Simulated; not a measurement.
# SeFBi2O6Br2Sc2, r2SCAN: a self-consistent calculation at fixed positions

Program: an electronic-structure code (development build), plane waves with its own PAW datasets. The cell is a stack of two films. It was generated, and needn't be a real material.

## Input

Lengths are in Å, energies in eV and positions fractional. Keys for the starting density, mixing and convergence are left out.

```yaml
crystal:
  lattice:
    - [3.882392, 0.001943, -0.000643]
    - [0.004425, 8.844926, 0.004652]
    - [-0.001224, 0.003887, 7.388763]
  atoms:
    - { symbol: Se, position: [0.615086, 0.166627, 0.371015] }
    - { symbol: F, position: [0.563585, 0.704618, 0.35926] }
    - { symbol: Bi, position: [0.054397, 0.894286, 0.108957] }
    - { symbol: Bi, position: [0.96999, 0.454074, 0.123383] }
    - { symbol: O, position: [0.535473, 0.035855, 0.135406] }
    - { symbol: O, position: [0.106217, 0.00889, 0.373393] }
    - { symbol: O, position: [0.576431, 0.348474, 0.113949] }
    - { symbol: O, position: [0.024937, 0.34952, 0.359235] }
    - { symbol: Br, position: [0.3821, 0.741151, 0.883975] }
    - { symbol: Br, position: [0.891505, 0.38173, 0.669279] }
    - { symbol: O, position: [0.981659, 0.056719, 0.62137] }
    - { symbol: O, position: [0.38588, 0.090663, 0.879032] }
    - { symbol: Sc, position: [0.38408, 0.961158, 0.628364] }
    - { symbol: Sc, position: [0.862361, 0.17731, 0.912568] }
kpoints:
  mp_grid: { grid: [5, 2, 3], shift: [0.0, 0.0, 0.0] }
magnetization:
  spin_polarized: false
scf:
  occupations: { method: fermi_dirac, width: 0.0796 }
  lower_state_search: "off"
hamiltonian:
  pseudopotentials: { kind: paw }
  xc: r2scan
basis:
  ecutwfc: 500
```

## Result

- Free energy: -44382.7869 eV per cell, -3170.1991 eV per atom (its zero depends on the PAW datasets)
- Energy extrapolated to zero smearing: -44382.7368 eV per cell
- Valence electrons: 125
- k-points at the start of the run: 16
- Spin: not polarised

Electrons near each atom are the smooth valence density's integral over a sphere (radii in Å: Se 1.40, F 0.96, Bi 1.40, O 0.95, Br 1.40, Sc 1.40). The spheres may overlap, only waves up to 11 Å⁻¹ are summed, and the values aren't ionic charges.

| Atom | Electrons |
|---|---|
| Se 1 | 14.61 |
| F 2 | 6.61 |
| Bi 3 | 12.76 |
| Bi 4 | 13.39 |
| O 5 | 5.62 |
| O 6 | 5.58 |
| O 7 | 5.84 |
| O 8 | 5.61 |
| Br 9 | 6.27 |
| Br 10 | 6.09 |
| O 11 | 5.73 |
| O 12 | 5.71 |
| Sc 13 | 10.11 |
| Sc 14 | 9.71 |

Long-wave Fourier components of the smooth valence density, as its integral over the cell times exp(-iG·r), in electrons:

| h k l | d, Å | Re | Im |
|---|---|---|---|
| 0 1 0 | 8.845 | 27.4 | -22.8 |
| 0 0 1 | 7.389 | 8.45 | -20.6 |
| 0 1 1 | 5.673 | -9.74 | 9.65 |
| 0 1 -1 | 5.668 | -3.14 | -3.43 |
| 0 2 0 | 4.423 | 10.6 | 1.74 |
| 1 0 0 | 3.882 | 3.96 | 6.28 |
| 0 2 1 | 3.796 | 8.48 | 10.2 |
| 0 2 -1 | 3.793 | -5.58 | 8.56 |
| 0 0 2 | 3.694 | 1.00 | -0.80 |
| 1 1 0 | 3.556 | 7.21 | -13.7 |
| 1 -1 0 | 3.554 | -26.0 | -5.54 |
| 1 0 -1 | 3.437 | -0.06 | 0.00 |
| 1 0 1 | 3.436 | 16.3 | -1.51 |
| 0 1 2 | 3.410 | 12.3 | 3.13 |

This state isn't known to be the ground state.
